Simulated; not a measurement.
# Cl2, a composed functional: a self-consistent calculation at fixed positions

Program: an electronic-structure code (development build), plane waves with its own PAW datasets. The system is an isolated atom, molecule or cluster in a periodic box.

## Input

Lengths are in Å, energies in eV and positions fractional. Keys for the starting density, mixing and convergence are left out.

```yaml
crystal:
  lattice:
    - [10.355592, 0.0, 0.0]
    - [0.0, 11.241644, 0.0]
    - [0.0, 0.0, 11.137932]
  atoms:
    - { symbol: Cl, position: [0.213818, 0.631588, 0.149805] }
    - { symbol: Cl, position: [0.095043, 0.47011, 0.080563] }
kpoints:
  mp_grid: { grid: [1, 1, 1], shift: [0.0, 0.0, 0.0] }
magnetization:
  spin_polarized: false
scf:
  occupations: { method: fermi_dirac }
  lower_state_search: "off"
hamiltonian:
  pseudopotentials: { kind: paw }
  xc: { exchange: r2scan, correlation: pbe }
basis:
  ecutwfc: 500
```

## Result

- Free energy: -2166.4350 eV per cell, -1083.2175 eV per atom (its zero depends on the PAW datasets)
- Energy extrapolated to zero smearing: -2166.4349 eV per cell
- Valence electrons: 14
- k-points at the start of the run: 1
- Spin: not polarised

Electrons near each atom are the smooth valence density's integral over a sphere (radii in Å: Cl 1.28). The spheres may overlap, only waves up to 11 Å⁻¹ are summed, and the values aren't ionic charges.

| Atom | Electrons |
|---|---|
| Cl 1 | 5.96 |
| Cl 2 | 5.96 |

Long-wave Fourier components of the smooth valence density, as its integral over the cell times exp(-iG·r), in electrons:

| h k l | d, Å | Re | Im |
|---|---|---|---|
| 0 1 0 | 11.242 | -11.1 | 3.66 |
| 0 0 1 | 11.138 | 9.69 | -8.57 |
| 1 0 0 | 10.356 | 6.93 | -10.1 |
| 0 1 1 | 7.912 | -4.78 | 8.21 |
| 0 1 -1 | 7.912 | -11.1 | -4.73 |
| 1 1 0 | 7.617 | -2.24 | 7.75 |
| 1 -1 0 | 7.617 | -9.79 | 7.46 |
| 1 0 1 | 7.584 | -1.28 | -10.3 |
| 1 0 -1 | 7.584 | 11.9 | -2.99 |
| 1 1 1 | 6.287 | 2.36 | 4.99 |
| 1 1 -1 | 6.287 | -7.90 | 5.02 |
| 1 -1 1 | 6.287 | -2.28 | 11.5 |
| 1 -1 -1 | 6.287 | -11.0 | -0.81 |
| 0 2 0 | 5.621 | 4.90 | -3.64 |

This state isn't known to be the ground state.
